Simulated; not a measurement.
# SeCH4, r2SCAN: a self-consistent calculation at fixed positions

Program: an electronic-structure code (development build), plane waves with its own PAW datasets. The system is an isolated atom, molecule or cluster in a periodic box.

## Input

Lengths are in Å, energies in eV and positions fractional. Keys for the starting density, mixing and convergence are left out.

```yaml
crystal:
  lattice:
    - [11.630381, 0.0, 0.0]
    - [0.0, 11.006554, 0.0]
    - [0.0, 0.0, 11.782683]
  atoms:
    - { symbol: Se, position: [0.545080754, 0.588396214, 0.434936252] }
    - { symbol: C, position: [0.45624255, 0.491767485, 0.546083735] }
    - { symbol: H, position: [0.610473706, 0.486417011, 0.384491313] }
    - { symbol: H, position: [0.515519116, 0.468408878, 0.615508687] }
    - { symbol: H, position: [0.42807122, 0.411603786, 0.508542328] }
    - { symbol: H, position: [0.389526294, 0.542187605, 0.578448304] }
kpoints:
  mp_grid: { grid: [1, 1, 1], shift: [0.0, 0.0, 0.0] }
magnetization:
  spin_polarized: false
scf:
  occupations: { method: fixed }
  lower_state_search: "off"
hamiltonian:
  pseudopotentials: { kind: paw }
  xc: r2scan
basis:
  ecutwfc: 500
```

## Result

- Free energy: -5793.7247 eV per cell, -965.6208 eV per atom (its zero depends on the PAW datasets)
- Valence electrons: 24
- k-points at the start of the run: 1
- Spin: not polarised

Electrons near each atom are the smooth valence density's integral over a sphere (radii in Å: Se 1.40, C 1.06, H 0.66). The spheres may overlap, only waves up to 11 Å⁻¹ are summed, and the values aren't ionic charges.

| Atom | Electrons |
|---|---|
| Se 1 | 15.26 |
| C 2 | 4.53 |
| H 3 | 0.70 |
| H 4 | 0.87 |
| H 5 | 0.94 |
| H 6 | 0.96 |

Long-wave Fourier components of the smooth valence density, as its integral over the cell times exp(-iG·r), in electrons:

| h k l | d, Å | Re | Im |
|---|---|---|---|
| 0 0 1 | 11.783 | -21.2 | -4.62 |
| 1 0 0 | 11.630 | -21.9 | 3.00 |
| 0 1 0 | 11.007 | -20.6 | 7.54 |
| 1 0 1 | 8.277 | 21.9 | 1.72 |
| 1 0 -1 | 8.277 | 16.9 | -6.81 |
| 0 1 1 | 8.043 | 21.5 | -3.09 |
| 0 1 -1 | 8.043 | 15.0 | -10.3 |
| 1 1 0 | 7.994 | 16.5 | -9.32 |
| 1 -1 0 | 7.994 | 21.2 | 4.67 |
| 1 1 1 | 6.615 | -19.8 | 5.69 |
| 1 1 -1 | 6.615 | -9.34 | 10.6 |
| 1 -1 1 | 6.615 | -17.9 | -8.43 |
| 1 -1 -1 | 6.615 | -19.6 | -0.10 |
| 0 0 2 | 5.891 | 14.3 | 7.70 |

This state isn't known to be the ground state.
